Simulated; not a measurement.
# As2K6, PBEsol: a self-consistent calculation at fixed positions

Program: an electronic-structure code (development build), plane waves with its own PAW datasets. The cell is strained, with displaced atoms. It was generated, and needn't be a real material.

## Input

Lengths are in Å, energies in eV and positions fractional. Keys for the starting density, mixing and convergence are left out.

```yaml
crystal:
  lattice:
    - [5.694733, -0.155739, -0.073682]
    - [-2.982241, 4.935216, 0.19827]
    - [-0.130262, 0.32954, 10.243531]
  atoms:
    - { symbol: As, position: [0.305651, 0.65869, 0.274918] }
    - { symbol: As, position: [0.675036, 0.423625, 0.706856] }
    - { symbol: K, position: [0.995992, 0.036121, 0.217927] }
    - { symbol: K, position: [0.048398, 0.052258, 0.764013] }
    - { symbol: K, position: [0.376711, 0.659141, 0.596548] }
    - { symbol: K, position: [0.595336, 0.362676, 0.05025] }
    - { symbol: K, position: [0.364353, 0.712358, 0.92004] }
    - { symbol: K, position: [0.620927, 0.268133, 0.406378] }
kpoints:
  mp_grid: { grid: [4, 4, 2], shift: [0.0, 0.5, 0.5] }
magnetization:
  spin_polarized: false
scf:
  occupations: { method: fermi_dirac, width: 0.0347 }
  lower_state_search: "off"
hamiltonian:
  pseudopotentials: { kind: paw }
  xc: pbesol
basis:
  ecutwfc: 420
```

## Result

- Free energy: -18723.6005 eV per cell, -2340.4501 eV per atom (its zero depends on the PAW datasets)
- Energy extrapolated to zero smearing: -18723.6005 eV per cell
- Valence electrons: 84
- k-points at the start of the run: 16
- Spin: not polarised

Electrons near each atom are the smooth valence density's integral over a sphere (radii in Å: As 1.40, K 1.40). The spheres may overlap, only waves up to 11 Å⁻¹ are summed, and the values aren't ionic charges.

| Atom | Electrons |
|---|---|
| As 1 | 13.88 |
| As 2 | 13.94 |
| K 3 | 7.87 |
| K 4 | 7.90 |
| K 5 | 7.90 |
| K 6 | 7.84 |
| K 7 | 7.85 |
| K 8 | 7.85 |

Long-wave Fourier components of the smooth valence density, as its integral over the cell times exp(-iG·r), in electrons:

| h k l | d, Å | Re | Im |
|---|---|---|---|
| 0 0 1 | 10.225 | -2.39 | 1.31 |
| 0 0 2 | 5.112 | -22.9 | -2.60 |
| 1 -1 0 | 5.024 | -3.29 | -0.79 |
| 0 1 0 | 4.844 | -16.0 | 1.59 |
| 1 0 0 | 4.793 | -16.9 | -3.82 |
| 1 -1 -1 | 4.608 | -7.54 | -7.41 |
| 0 1 1 | 4.491 | 9.27 | -3.98 |
| 1 -1 1 | 4.416 | 17.0 | 6.80 |
| 1 0 1 | 4.361 | -8.66 | -3.92 |
| 1 0 -1 | 4.319 | 14.4 | -0.20 |
| 0 1 -1 | 4.273 | -1.33 | 6.17 |
| 1 -1 -2 | 3.683 | -1.76 | 6.33 |
| 0 1 2 | 3.635 | -4.60 | 2.93 |
| 1 0 2 | 3.519 | -4.84 | 3.12 |

This state isn't known to be the ground state.
